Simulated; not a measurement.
# OsZnBa2O6, r2SCAN: a self-consistent calculation at fixed positions

Program: an electronic-structure code (development build), plane waves with its own PAW datasets. The cell is a known structure type with other elements put in, at an estimated volume. It was generated, and needn't be a real material.

## Input

Lengths are in Å, energies in eV and positions fractional. Keys for the starting density, mixing and convergence are left out.

```yaml
crystal:
  lattice:
    - [0.0, 4.01734592, 4.01734592]
    - [4.01734592, 0.0, 4.01734592]
    - [4.01734592, 4.01734592, 0.0]
  atoms:
    - { symbol: Os, position: [0.0, 0.0, 0.0], spin: 2.0 }
    - { symbol: Zn, position: [0.5, 0.5, 0.5] }
    - { symbol: Ba, position: [0.25, 0.25, 0.25] }
    - { symbol: Ba, position: [0.75, 0.75, 0.75] }
    - { symbol: O, position: [0.763855795, 0.236144205, 0.236144205] }
    - { symbol: O, position: [0.236144205, 0.763855795, 0.763855795] }
    - { symbol: O, position: [0.236144205, 0.763855795, 0.236144205] }
    - { symbol: O, position: [0.763855795, 0.236144205, 0.763855795] }
    - { symbol: O, position: [0.236144205, 0.236144205, 0.763855795] }
    - { symbol: O, position: [0.763855795, 0.763855795, 0.236144205] }
kpoints:
  mp_grid: { grid: [4, 4, 4], shift: [0.0, 0.0, 0.0] }
magnetization:
  spin_polarized: true
scf:
  occupations: { method: fermi_dirac }
hamiltonian:
  pseudopotentials: { kind: paw }
  xc: r2scan
basis:
  ecutwfc: 500
```

## Result

- Free energy: -30069.5775 eV per cell, -3006.9577 eV per atom (its zero depends on the PAW datasets)
- Energy extrapolated to zero smearing: -30069.5126 eV per cell
- Valence electrons: 84
- k-points at the start of the run: 8
- Spin: collinear
- Total spin moment of the cell: about 2.0 μB

Electrons near each atom are the smooth valence density's integral over a sphere (radii in Å: Os 1.40, Zn 1.40, Ba 1.40, O 0.95). The spheres may overlap, only waves up to 11 Å⁻¹ are summed, and the values aren't ionic charges. The spin moments are the program's own, from other spheres that don't overlap.

| Atom | Electrons | Spin moment, μB |
|---|---|---|
| Os 1 | 16.02 | 0.86 |
| Zn 2 | 11.39 | 0.01 |
| Ba 3 | 7.39 | 0.01 |
| Ba 4 | 7.39 | 0.01 |
| O 5 | 5.78 | 0.08 |
| O 6 | 5.78 | 0.08 |
| O 7 | 5.78 | 0.08 |
| O 8 | 5.78 | 0.08 |
| O 9 | 5.78 | 0.08 |
| O 10 | 5.78 | 0.08 |

Long-wave Fourier components of the smooth valence density, as its integral over the cell times exp(-iG·r), in electrons:

| h k l | d, Å | Re | Im |
|---|---|---|---|
| 0 0 1 | 4.639 | 4.86 | 0.00 |
| 0 1 0 | 4.639 | 4.86 | 0.00 |
| 1 0 0 | 4.639 | 4.86 | 0.00 |
| 1 1 1 | 4.639 | 4.86 | 0.00 |
| 0 1 1 | 4.017 | 20.6 | 0.00 |
| 1 0 1 | 4.017 | 20.6 | 0.00 |
| 1 1 0 | 4.017 | 20.6 | 0.00 |
| 0 1 -1 | 2.841 | 14.1 | 0.00 |
| 1 0 -1 | 2.841 | 14.1 | 0.00 |
| 1 1 2 | 2.841 | 14.1 | 0.00 |
| 1 2 1 | 2.841 | 14.1 | 0.00 |
| 1 -1 0 | 2.841 | 14.1 | 0.00 |
| 2 1 1 | 2.841 | 14.1 | 0.00 |
| 1 2 2 | 2.423 | -1.19 | 0.00 |

This state isn't known to be the ground state.
